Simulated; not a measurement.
# N5Nb4, BLYP: a self-consistent calculation at fixed positions

Program: an electronic-structure code (development build), plane waves with its own PAW datasets. The cell matches entry 1539323 of the Crystallography Open Database, at 1.019 times its volume per atom.

## Input

Lengths are in Å, energies in eV and positions fractional. Keys for the starting density, mixing and convergence are left out.

```yaml
crystal:
  lattice:
    - [-3.45810943, 3.45810943, 2.16251336]
    - [3.45810943, -3.45810943, 2.16251336]
    - [3.45810943, 3.45810943, -2.16251336]
  atoms:
    - { symbol: "N", position: [0.5, 0.5, 0.0] }
    - { symbol: "N", position: [0.3, 0.1, 0.4] }
    - { symbol: "N", position: [0.1, 0.7, 0.8] }
    - { symbol: "N", position: [0.7, 0.9, 0.6] }
    - { symbol: "N", position: [0.9, 0.3, 0.2] }
    - { symbol: Nb, position: [0.2, 0.4, 0.6] }
    - { symbol: Nb, position: [0.4, 0.8, 0.2] }
    - { symbol: Nb, position: [0.8, 0.6, 0.4] }
    - { symbol: Nb, position: [0.6, 0.2, 0.8] }
kpoints:
  mp_grid: { grid: [5, 5, 4], shift: [0.0, 0.0, 0.5] }
magnetization:
  spin_polarized: false
scf:
  occupations: { method: methfessel_paxton, width: 0.2286 }
  lower_state_search: "off"
hamiltonian:
  pseudopotentials: { kind: paw }
  xc: blyp
basis:
  ecutwfc: 420
```

## Result

- Free energy: -20196.4633 eV per cell, -2244.0515 eV per atom (its zero depends on the PAW datasets)
- Energy extrapolated to zero smearing: -20196.4613 eV per cell
- Valence electrons: 77
- k-points at the start of the run: 50
- Spin: not polarised

Electrons near each atom are the smooth valence density's integral over a sphere (radii in Å: N 1.02, Nb 1.40). The spheres may overlap, only waves up to 11 Å⁻¹ are summed, and the values aren't ionic charges.

| Atom | Electrons |
|---|---|
| N 1 | 4.90 |
| N 2 | 5.05 |
| N 3 | 5.05 |
| N 4 | 5.05 |
| N 5 | 5.05 |
| Nb 6 | 11.69 |
| Nb 7 | 11.69 |
| Nb 8 | 11.69 |
| Nb 9 | 11.69 |

Long-wave Fourier components of the smooth valence density, as its integral over the cell times exp(-iG·r), in electrons:

| h k l | d, Å | Re | Im |
|---|---|---|---|
| 0 0 1 | 4.891 | -9.69 | 0.00 |
| 1 -1 0 | 4.891 | -9.70 | 0.00 |
| 0 1 0 | 3.667 | -8.07 | 0.00 |
| 0 1 -1 | 3.667 | -8.07 | 0.00 |
| 1 0 0 | 3.667 | -8.07 | 0.00 |
| 1 0 -1 | 3.667 | -8.07 | 0.00 |
| 1 -1 1 | 3.458 | -7.65 | 0.00 |
| 1 -1 -1 | 3.458 | -7.65 | 0.00 |
| 0 1 1 | 2.516 | 7.15 | 0.00 |
| 0 1 -2 | 2.516 | -5.36 | 0.00 |
| 1 0 1 | 2.516 | -5.36 | 0.00 |
| 1 0 -2 | 2.516 | 7.15 | 0.00 |
| 1 -2 0 | 2.516 | -5.36 | 0.00 |
| 1 -2 1 | 2.516 | 7.15 | 0.00 |

This state isn't known to be the ground state.
